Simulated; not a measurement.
# MgCu, PBE0: a self-consistent calculation at fixed positions

Program: an electronic-structure code (development build), plane waves with its own PAW datasets. The cell is a known structure type with other elements put in, then strained and with its atoms displaced. It was generated, and needn't be a real material.

## Input

Lengths are in Å, energies in eV and positions fractional. Keys for the starting density, mixing and convergence are left out.

```yaml
crystal:
  lattice:
    - [3.096627, -0.050111, 0.016175]
    - [-0.050111, 3.098107, -0.016918]
    - [0.016175, -0.016918, 3.055173]
  atoms:
    - { symbol: Mg, position: [0.992397, 0.995066, 0.00716], spin: 0.0 }
    - { symbol: Cu, position: [0.480763, 0.497164, 0.494578], spin: 1.0 }
kpoints:
  mp_grid: { grid: [4, 4, 4], shift: [0, 0, 0] }
magnetization:
  spin_polarized: true
scf:
  occupations: { method: fermi_dirac, width: 0.0363 }
hamiltonian:
  pseudopotentials: { kind: paw }
  xc: pbe0
basis:
  ecutwfc: 420
```

## Result

The hybrid ran on the mesh above. Its free energy and density were then corrected to a 6×6×6 mesh, by adding the change that a PBE run showed between the two meshes.

- Free energy: -8548.7404 eV per cell, -4274.3702 eV per atom (its zero depends on the PAW datasets)
- Valence electrons: 29
- k-points at the start of the run: 36
- Spin: collinear, with every site's spin moment under 0.01 μB

Electrons near each atom are the smooth valence density's integral over a sphere (radii in Å: Mg 1.40, Cu 1.40). The spheres may overlap, only waves up to 11 Å⁻¹ are summed, and the values aren't ionic charges.

| Atom | Electrons |
|---|---|
| Mg 1 | 9.21 |
| Cu 2 | 18.56 |

Long-wave Fourier components of the smooth valence density, as its integral over the cell times exp(-iG·r), in electrons:

| h k l | d, Å | Re | Im |
|---|---|---|---|
| 0 1 0 | 3.097 | -7.61 | -0.04 |
| 1 0 0 | 3.095 | -7.51 | -1.45 |
| 0 0 1 | 3.055 | -7.56 | -0.83 |
| 1 -1 0 | 2.225 | 18.4 | 1.37 |
| 0 1 -1 | 2.187 | 18.2 | 0.26 |
| 1 0 1 | 2.186 | 18.1 | 1.90 |
| 1 0 -1 | 2.163 | 18.0 | 1.60 |
| 0 1 1 | 2.163 | 18.1 | 0.54 |
| 1 1 0 | 2.155 | 17.9 | 2.14 |
| 1 -1 1 | 1.812 | -5.00 | -1.59 |
| 1 -1 -1 | 1.786 | -5.01 | -0.38 |
| 1 1 -1 | 1.761 | -4.93 | -0.42 |
| 1 1 1 | 1.760 | -4.79 | -1.58 |
| 0 2 0 | 1.548 | 13.7 | 0.61 |

This state isn't known to be the ground state.
